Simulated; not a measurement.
# Lu2Fe4O8, PBE +U: a self-consistent calculation at fixed positions

Program: an electronic-structure code (development build), plane waves with its own PAW datasets. The cell is a slab in vacuum. It was generated, and needn't be a real material.

## Input

Lengths are in Å, energies in eV and positions fractional. Keys for the starting density, mixing and convergence are left out.

```yaml
crystal:
  lattice:
    - [9.186979, 0.0, 0.0]
    - [-0.721999, -3.377405, 0.0]
    - [0.0, 0.0, 22.35077541]
  atoms:
    - { symbol: Lu, position: [0.987748, 0.38414, 0.49197024] }
    - { symbol: Lu, position: [0.944402, 0.789696, 0.61810093] }
    - { symbol: Fe, position: [0.650824, 0.261708, 0.38273762], spin: 4.0 }
    - { symbol: Fe, position: [0.601714, 0.671937, 0.52837337], spin: -4.0 }
    - { symbol: Fe, position: [0.346336, 0.058668, 0.46842685], spin: 4.0 }
    - { symbol: Fe, position: [0.300874, 0.466579, 0.58340895], spin: -4.0 }
    - { symbol: O, position: [0.379604, 0.143601, 0.38030001] }
    - { symbol: O, position: [0.372048, 0.577769, 0.51086423] }
    - { symbol: O, position: [0.598334, 0.166205, 0.47577954] }
    - { symbol: O, position: [0.557637, 0.579273, 0.6197] }
    - { symbol: O, position: [0.886699, 0.357657, 0.38791755] }
    - { symbol: O, position: [0.850558, 0.782547, 0.53436445] }
    - { symbol: O, position: [0.111458, 0.952995, 0.45206927] }
    - { symbol: O, position: [0.083836, 0.412093, 0.58328608] }
kpoints:
  mp_grid: { grid: [2, 5, 1], shift: [0.0, 0.0, 0.0] }
magnetization:
  spin_polarized: true
scf:
  occupations: { method: gaussian, width: 0.0139 }
hamiltonian:
  pseudopotentials: { kind: paw }
  xc: pbe
  hubbard:
    sites: [{ species: Fe, l: d, u_eff: 3.16 }]
    projectors: all-electron-ortho-atomic
efield:
  axis: 3
  dipole_correction: true
basis:
  ecutwfc: 420
```

## Result

- Free energy: -51915.5336 eV per cell, -3708.2524 eV per atom (its zero depends on the PAW datasets)
- Energy extrapolated to zero smearing: -51915.5336 eV per cell
- Valence electrons: 162
- k-points at the start of the run: 6
- Spin: collinear
- Total spin moment of the cell: about 0.0 μB

Electrons near each atom are the smooth valence density's integral over a sphere (radii in Å: Lu 1.40, Fe 1.40, O 0.95). The spheres may overlap, only waves up to 11 Å⁻¹ are summed, and the values aren't ionic charges. The spin moments are the program's own, from other spheres that don't overlap.

| Atom | Electrons | Spin moment, μB |
|---|---|---|
| Lu 1 | 22.98 | 0.01 |
| Lu 2 | 22.99 | 0.02 |
| Fe 3 | 14.77 | 3.39 |
| Fe 4 | 15.16 | -3.78 |
| Fe 5 | 15.44 | 3.62 |
| Fe 6 | 15.66 | -2.98 |
| O 7 | 5.36 | 0.60 |
| O 8 | 5.82 | -0.07 |
| O 9 | 5.61 | -0.11 |
| O 10 | 5.38 | -0.42 |
| O 11 | 5.35 | -0.51 |
| O 12 | 5.70 | -0.04 |
| O 13 | 5.59 | 0.11 |
| O 14 | 5.73 | -0.01 |

Long-wave Fourier components of the smooth valence density, as its integral over the cell times exp(-iG·r), in electrons:

| h k l | d, Å | Re | Im |
|---|---|---|---|
| 0 0 1 | 22.351 | -141 | 10.5 |
| 0 0 2 | 11.175 | 90.3 | -16.3 |
| 1 0 0 | 8.984 | 10.1 | 3.31 |
| 1 0 1 | 8.336 | -3.96 | 14.9 |
| 1 0 -1 | 8.336 | -12.4 | -15.2 |
| 0 0 3 | 7.450 | -33.5 | 15.3 |
| 1 0 2 | 7.002 | -2.62 | -27.9 |
| 1 0 -2 | 7.002 | 9.71 | 13.9 |
| 1 0 3 | 5.735 | 5.43 | 26.4 |
| 1 0 -3 | 5.735 | -3.15 | -1.66 |
| 0 0 4 | 5.588 | -4.19 | -8.49 |
| 1 0 4 | 4.745 | -1.75 | -9.63 |
| 1 0 -4 | 4.745 | -5.07 | -12.9 |
| 2 0 0 | 4.492 | 29.1 | 13.8 |

A later search on this cell and these settings reached a state 1.1 meV per atom lower, so the state above isn't the ground state.
